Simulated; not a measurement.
# Na2As4Sn2Cs4, a composed functional: a self-consistent calculation at fixed positions

Program: an electronic-structure code (development build), plane waves with its own PAW datasets. The cell is a known structure type with other elements put in, at an estimated volume, with no exact symmetry. It was generated, and needn't be a real material.

## Input

Lengths are in Å, energies in eV and positions fractional. Keys for the starting density, mixing and convergence are left out.

```yaml
crystal:
  lattice:
    - [-0.04486214, 0.02886608, 7.11486346]
    - [7.29509327, -0.01469228, -0.04478229]
    - [3.65338989, 8.31162478, -3.54729156]
  atoms:
    - { symbol: Na, position: [0.24743, 0.006803, 0.011882] }
    - { symbol: Na, position: [0.765408, 0.987323, 0.016979] }
    - { symbol: As, position: [0.603137, 0.619884, 0.20882] }
    - { symbol: As, position: [0.400783, 0.398273, 0.792593] }
    - { symbol: As, position: [0.899612, 0.815422, 0.801636] }
    - { symbol: As, position: [0.085378, 0.175901, 0.206902] }
    - { symbol: Sn, position: [0.76827, 0.501186, 0.01303] }
    - { symbol: Sn, position: [0.258382, 0.506388, 0.988625] }
    - { symbol: Cs, position: [0.810468, 0.419893, 0.644786] }
    - { symbol: Cs, position: [0.17665, 0.566677, 0.349331] }
    - { symbol: Cs, position: [0.680741, 0.058454, 0.352412] }
    - { symbol: Cs, position: [0.317779, 0.934776, 0.637347] }
kpoints:
  mp_grid: { grid: [3, 3, 2], shift: [0.0, 0.5, 0.5] }
magnetization:
  spin_polarized: false
scf:
  occupations: { method: gaussian, width: 0.0171 }
  lower_state_search: "off"
hamiltonian:
  pseudopotentials: { kind: paw }
  xc: { exchange: rpw86, correlation: pbe }
basis:
  ecutwfc: 420
```

## Result

- Free energy: -57599.5120 eV per cell, -4799.9593 eV per atom (its zero depends on the PAW datasets)
- Energy extrapolated to zero smearing: -57599.5120 eV per cell
- Valence electrons: 142
- k-points at the start of the run: 9
- Spin: not polarised

Electrons near each atom are the smooth valence density's integral over a sphere (radii in Å: Na 1.40, As 1.40, Sn 1.40, Cs 1.40). The spheres may overlap, only waves up to 11 Å⁻¹ are summed, and the values aren't ionic charges.

| Atom | Electrons |
|---|---|
| Na 1 | 8.24 |
| Na 2 | 8.26 |
| As 3 | 13.91 |
| As 4 | 13.91 |
| As 5 | 13.91 |
| As 6 | 13.93 |
| Sn 7 | 12.13 |
| Sn 8 | 12.13 |
| Cs 9 | 6.67 |
| Cs 10 | 6.68 |
| Cs 11 | 6.67 |
| Cs 12 | 6.68 |

Long-wave Fourier components of the smooth valence density, as its integral over the cell times exp(-iG·r), in electrons:

| h k l | d, Å | Re | Im |
|---|---|---|---|
| 0 0 1 | 8.333 | 39.8 | -2.42 |
| 0 1 0 | 6.692 | -17.1 | 2.16 |
| 0 1 1 | 6.673 | -16.7 | -1.11 |
| 1 0 0 | 6.562 | 2.35 | 1.45 |
| 1 0 -1 | 6.524 | -0.28 | 2.19 |
| 1 -1 -1 | 5.125 | -0.42 | 0.08 |
| 1 1 0 | 5.062 | 1.96 | -0.64 |
| 0 1 -1 | 4.428 | -2.57 | 4.49 |
| 0 1 2 | 4.411 | -2.67 | -2.77 |
| 1 0 1 | 4.396 | 5.32 | -0.89 |
| 1 -1 0 | 4.382 | 31.2 | 1.63 |
| 1 0 -2 | 4.362 | -1.90 | -1.40 |
| 1 -1 -2 | 4.349 | -26.4 | -3.93 |
| 1 1 1 | 4.332 | -31.6 | 1.91 |

This state isn't known to be the ground state.
